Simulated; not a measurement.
# PdLi2N2, r2SCAN: a self-consistent calculation at fixed positions

Program: an electronic-structure code (development build), plane waves with its own PAW datasets. The cell is a known structure type with other elements put in, at an estimated volume. It was generated, and needn't be a real material.

## Input

Lengths are in Å, energies in eV and positions fractional. Keys for the starting density, mixing and convergence are left out.

```yaml
crystal:
  lattice:
    - [0.0, 3.049711, 0.0]
    - [3.833923, 0.0, 0.0]
    - [1.916961, 1.524856, -4.794453]
  atoms:
    - { symbol: Pd, position: [0.0, 0.0, 0.0] }
    - { symbol: Li, position: [0.265, 0.265, 0.47] }
    - { symbol: Li, position: [0.735, 0.735, 0.53] }
    - { symbol: "N", position: [0.643, 0.143, 0.714] }
    - { symbol: "N", position: [0.357, 0.857, 0.286] }
kpoints:
  mp_grid: { grid: [6, 5, 4], shift: [0.0, 0.0, 0.5] }
magnetization:
  spin_polarized: false
scf:
  occupations: { method: fermi_dirac }
  lower_state_search: "off"
hamiltonian:
  pseudopotentials: { kind: paw }
  xc: r2scan
basis:
  ecutwfc: 500
```

## Result

- Free energy: -8164.8414 eV per cell, -1632.9683 eV per atom (its zero depends on the PAW datasets)
- Energy extrapolated to zero smearing: -8164.7937 eV per cell
- Valence electrons: 34
- k-points at the start of the run: 60
- Spin: not polarised

Electrons near each atom are the smooth valence density's integral over a sphere (radii in Å: Pd 1.40, Li 1.40, N 1.02). The spheres may overlap, only waves up to 11 Å⁻¹ are summed, and the values aren't ionic charges.

| Atom | Electrons |
|---|---|
| Pd 1 | 17.58 |
| Li 2 | 3.77 |
| Li 3 | 3.77 |
| N 4 | 4.79 |
| N 5 | 4.79 |

Long-wave Fourier components of the smooth valence density, as its integral over the cell times exp(-iG·r), in electrons:

| h k l | d, Å | Re | Im |
|---|---|---|---|
| 0 0 1 | 4.795 | 8.23 | 0.00 |
| 0 1 0 | 3.560 | 17.3 | 0.00 |
| 0 1 1 | 3.560 | 17.3 | 0.00 |
| 1 0 0 | 2.906 | 6.82 | 0.00 |
| 1 0 1 | 2.906 | 6.82 | 0.00 |
| 0 1 2 | 2.455 | 5.37 | 0.00 |
| 0 1 -1 | 2.455 | 5.38 | 0.00 |
| 0 0 2 | 2.397 | 7.77 | 0.00 |
| 1 1 1 | 2.387 | 7.25 | 0.00 |
| 1 -1 0 | 2.387 | 7.25 | 0.00 |
| 1 0 2 | 2.207 | 13.7 | 0.00 |
| 1 0 -1 | 2.207 | 13.7 | 0.00 |
| 1 1 0 | 2.137 | 6.12 | 0.00 |
| 1 1 2 | 2.137 | 6.12 | 0.00 |

This state isn't known to be the ground state.
